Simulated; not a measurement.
# Au7Sn2Rb4, revPBE: a self-consistent calculation at fixed positions

Program: an electronic-structure code (development build), plane waves with its own PAW datasets. The cell is a known structure type with other elements put in, at an estimated volume, with no exact symmetry. It was generated, and needn't be a real material.

## Input

Lengths are in Å, energies in eV and positions fractional. Keys for the starting density, mixing and convergence are left out.

```yaml
crystal:
  lattice:
    - [6.846134, -0.00280713, -0.08314369]
    - [-3.42549754, 5.86535473, 0.08657162]
    - [-3.54225454, 2.03003178, 9.68439052]
  atoms:
    - { symbol: Au, position: [0.766596, 0.184257, 0.764729] }
    - { symbol: Au, position: [0.790203, 0.821879, 0.740318] }
    - { symbol: Au, position: [0.227659, 0.260078, 0.775903] }
    - { symbol: Au, position: [0.188477, 0.749101, 0.246416] }
    - { symbol: Au, position: [0.821738, 0.817714, 0.202855] }
    - { symbol: Au, position: [0.209458, 0.200628, 0.246691] }
    - { symbol: Au, position: [0.989543, 0.98993, 0.992762] }
    - { symbol: Sn, position: [0.462069, 0.573093, 0.334177] }
    - { symbol: Sn, position: [0.551606, 0.442427, 0.629552] }
    - { symbol: Rb, position: [0.202035, 0.861232, 0.53925] }
    - { symbol: Rb, position: [0.858746, 0.196937, 0.429597] }
    - { symbol: Rb, position: [0.277184, 0.623845, 0.951158] }
    - { symbol: Rb, position: [0.661873, 0.325842, 0.06441] }
kpoints:
  mp_grid: { grid: [3, 3, 2], shift: [0.0, 0.5, 0.0] }
magnetization:
  spin_polarized: false
scf:
  occupations: { method: gaussian, width: 0.0744 }
  lower_state_search: "off"
hamiltonian:
  pseudopotentials: { kind: paw }
  xc: revpbe
basis:
  ecutwfc: 420
```

## Result

- Free energy: -117268.3813 eV per cell, -9020.6447 eV per atom (its zero depends on the PAW datasets)
- Energy extrapolated to zero smearing: -117268.3727 eV per cell
- Valence electrons: 197
- k-points at the start of the run: 10
- Spin: not polarised

Electrons near each atom are the smooth valence density's integral over a sphere (radii in Å: Au 1.40, Sn 1.40, Rb 1.40). The spheres may overlap, only waves up to 11 Å⁻¹ are summed, and the values aren't ionic charges.

| Atom | Electrons |
|---|---|
| Au 1 | 17.92 |
| Au 2 | 17.85 |
| Au 3 | 17.83 |
| Au 4 | 17.97 |
| Au 5 | 18.02 |
| Au 6 | 17.94 |
| Au 7 | 17.94 |
| Sn 8 | 12.51 |
| Sn 9 | 12.38 |
| Rb 10 | 7.48 |
| Rb 11 | 7.47 |
| Rb 12 | 7.47 |
| Rb 13 | 7.46 |

Long-wave Fourier components of the smooth valence density, as its integral over the cell times exp(-iG·r), in electrons:

| h k l | d, Å | Re | Im |
|---|---|---|---|
| 0 0 1 | 9.625 | 11.9 | -2.72 |
| 1 -1 -1 | 5.826 | 21.0 | 1.14 |
| 1 0 0 | 5.775 | 21.2 | -0.51 |
| 0 1 0 | 5.729 | 18.0 | -1.35 |
| 1 0 -1 | 5.495 | 51.8 | 8.77 |
| 0 1 1 | 5.462 | 48.3 | 3.47 |
| 1 -1 0 | 5.417 | 54.8 | 7.18 |
| 0 0 2 | 4.812 | -61.3 | -3.11 |
| 1 -1 -2 | 4.640 | -0.58 | -1.87 |
| 1 0 1 | 4.543 | -7.50 | -4.66 |
| 0 1 -1 | 4.517 | -12.5 | -2.38 |
| 1 0 -2 | 4.158 | -16.6 | -1.67 |
| 0 1 2 | 4.146 | 7.22 | -0.10 |
| 1 -1 1 | 4.073 | 0.38 | 3.26 |

This state isn't known to be the ground state.
